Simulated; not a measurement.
# Au4Se8Na4, r2SCAN: a self-consistent calculation at fixed positions

Program: an electronic-structure code (development build), plane waves with its own PAW datasets. The cell is a slab in vacuum. It was generated, and needn't be a real material.

## Input

Lengths are in Å, energies in eV and positions fractional. Keys for the starting density, mixing and convergence are left out.

```yaml
crystal:
  lattice:
    - [6.692643, 0.0, 0.0]
    - [-1.815311, 6.691629, 0.0]
    - [0.0, 0.0, 16.424291]
  atoms:
    - { symbol: Au, position: [0.986556, 0.201676, 0.313868] }
    - { symbol: Au, position: [0.504425, 0.784843, 0.063651] }
    - { symbol: Au, position: [0.986546, 0.784338, 0.189068] }
    - { symbol: Au, position: [0.523075, 0.239096, 0.438128] }
    - { symbol: Se, position: [0.22763, 0.413285, 0.420265] }
    - { symbol: Se, position: [0.256394, 0.57185, 0.165858] }
    - { symbol: Se, position: [0.746805, 0.580194, 0.088283] }
    - { symbol: Se, position: [0.753529, 0.406996, 0.337961] }
    - { symbol: Na, position: [0.460946, 0.272776, 0.178849] }
    - { symbol: Na, position: [0.013591, 0.727042, 0.444311] }
    - { symbol: Na, position: [0.486713, 0.684587, 0.317771] }
    - { symbol: Na, position: [0.974792, 0.2677, 0.069794] }
    - { symbol: Se, position: [0.212845, 0.987776, 0.280103] }
    - { symbol: Se, position: [0.298637, 0.016626, 0.036588] }
    - { symbol: Se, position: [0.798399, 0.016507, 0.214001] }
    - { symbol: Se, position: [0.71117, 0.975479, 0.460483] }
kpoints:
  mp_grid: { grid: [3, 3, 1], shift: [0.0, 0.5, 0.0] }
magnetization:
  spin_polarized: false
scf:
  occupations: { method: fermi_dirac }
  lower_state_search: "off"
hamiltonian:
  pseudopotentials: { kind: paw }
  xc: r2scan
basis:
  ecutwfc: 500
```

## Result

- Free energy: -102437.9990 eV per cell, -6402.3749 eV per atom (its zero depends on the PAW datasets)
- Energy extrapolated to zero smearing: -102437.9057 eV per cell
- Valence electrons: 240
- k-points at the start of the run: 5
- Spin: not polarised

Electrons near each atom are the smooth valence density's integral over a sphere (radii in Å: Au 1.40, Se 1.40, Na 1.40). The spheres may overlap, only waves up to 11 Å⁻¹ are summed, and the values aren't ionic charges.

| Atom | Electrons |
|---|---|
| Au 1 | 18.16 |
| Au 2 | 17.87 |
| Au 3 | 18.10 |
| Au 4 | 17.86 |
| Se 5 | 15.02 |
| Se 6 | 14.99 |
| Se 7 | 15.12 |
| Se 8 | 15.19 |
| Na 9 | 8.31 |
| Na 10 | 8.15 |
| Na 11 | 8.28 |
| Na 12 | 8.17 |
| Se 13 | 15.23 |
| Se 14 | 14.94 |
| Se 15 | 15.39 |
| Se 16 | 14.89 |

Long-wave Fourier components of the smooth valence density, as the integral over the cell of the density times exp(-iG·r), in electrons:

| h k l | d, Å | Re | Im |
|---|---|---|---|
| 0 0 1 | 16.424 | -0.62 | -153 |
| 0 0 2 | 8.212 | 0.81 | -2.07 |
| 0 1 0 | 6.692 | 14.7 | -2.48 |
| 1 0 0 | 6.459 | 1.21 | 3.74 |
| 0 1 1 | 6.197 | 1.25 | 31.6 |
| 0 1 -1 | 6.197 | 5.36 | 43.2 |
| 1 0 1 | 6.011 | -1.72 | -27.7 |
| 1 0 -1 | 6.011 | -5.81 | 3.82 |
| 0 0 3 | 5.475 | -5.33 | -53.3 |
| 1 -1 0 | 5.409 | 3.34 | 2.76 |
| 0 1 2 | 5.188 | 40.3 | -0.90 |
| 0 1 -2 | 5.188 | -45.2 | 1.68 |
| 1 -1 1 | 5.137 | 4.28 | -13.1 |
| 1 -1 -1 | 5.137 | -0.41 | 1.40 |

This state isn't known to be the ground state.
